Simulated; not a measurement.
# Sb2PtAuZn, PBE: a self-consistent calculation at fixed positions

Program: an electronic-structure code (development build), plane waves with its own PAW datasets. The cell is a crystal's, with a point defect. It was generated, and needn't be a real material.

## Input

Lengths are in Å, energies in eV and positions fractional. Keys for the starting density, mixing and convergence are left out.

```yaml
crystal:
  lattice:
    - [4.26266, -0.016799, 0.00459]
    - [-2.145879, 3.711244, -0.001853]
    - [0.007359, 0.000819, 6.813034]
  atoms:
    - { symbol: Sb, position: [0.309852, 0.629704, 0.371531] }
    - { symbol: Sb, position: [0.629751, 0.393878, 0.609891] }
    - { symbol: Pt, position: [0.376773, 0.690378, 0.751203] }
    - { symbol: Au, position: [0.68298, 0.299744, 0.248934] }
    - { symbol: Zn, position: [0.005961, 0.992459, 0.011181] }
kpoints:
  mp_grid: { grid: [5, 5, 3], shift: [0.5, 0.5, 0.5] }
magnetization:
  spin_polarized: false
scf:
  occupations: { method: gaussian, width: 0.0606 }
  lower_state_search: "off"
hamiltonian:
  pseudopotentials: { kind: paw }
  xc: pbe
basis:
  ecutwfc: 420
```

## Result

- Free energy: -41957.1118 eV per cell, -8391.4224 eV per atom (its zero depends on the PAW datasets)
- Energy extrapolated to zero smearing: -41957.1084 eV per cell
- Valence electrons: 79
- k-points at the start of the run: 38
- Spin: not polarised

Electrons near each atom are the smooth valence density's integral over a sphere (radii in Å: Sb 1.40, Pt 1.40, Au 1.40, Zn 1.40). The spheres may overlap, only waves up to 11 Å⁻¹ are summed, and the values aren't ionic charges.

| Atom | Electrons |
|---|---|
| Sb 1 | 13.45 |
| Sb 2 | 13.60 |
| Pt 3 | 17.23 |
| Au 4 | 18.17 |
| Zn 5 | 10.91 |

Long-wave Fourier components of the smooth valence density, as its integral over the cell times exp(-iG·r), in electrons:

| h k l | d, Å | Re | Im |
|---|---|---|---|
| 0 0 1 | 6.813 | -8.05 | -2.80 |
| 1 -1 0 | 3.707 | -9.33 | 0.98 |
| 0 1 0 | 3.703 | -14.8 | 0.47 |
| 1 0 0 | 3.682 | -16.3 | 1.13 |
| 0 0 2 | 3.406 | -14.8 | -1.13 |
| 1 -1 1 | 3.259 | 3.74 | 8.24 |
| 1 -1 -1 | 3.254 | 17.8 | -7.03 |
| 0 1 1 | 3.254 | 4.83 | -0.96 |
| 0 1 -1 | 3.253 | 32.9 | 1.25 |
| 1 0 1 | 3.242 | 24.8 | -4.99 |
| 1 0 -1 | 3.236 | 7.25 | 5.95 |
| 1 -1 2 | 2.510 | 3.98 | -8.99 |
| 0 1 2 | 2.507 | 2.73 | -0.29 |
| 0 1 -2 | 2.507 | 22.9 | 0.57 |

This state isn't known to be the ground state.
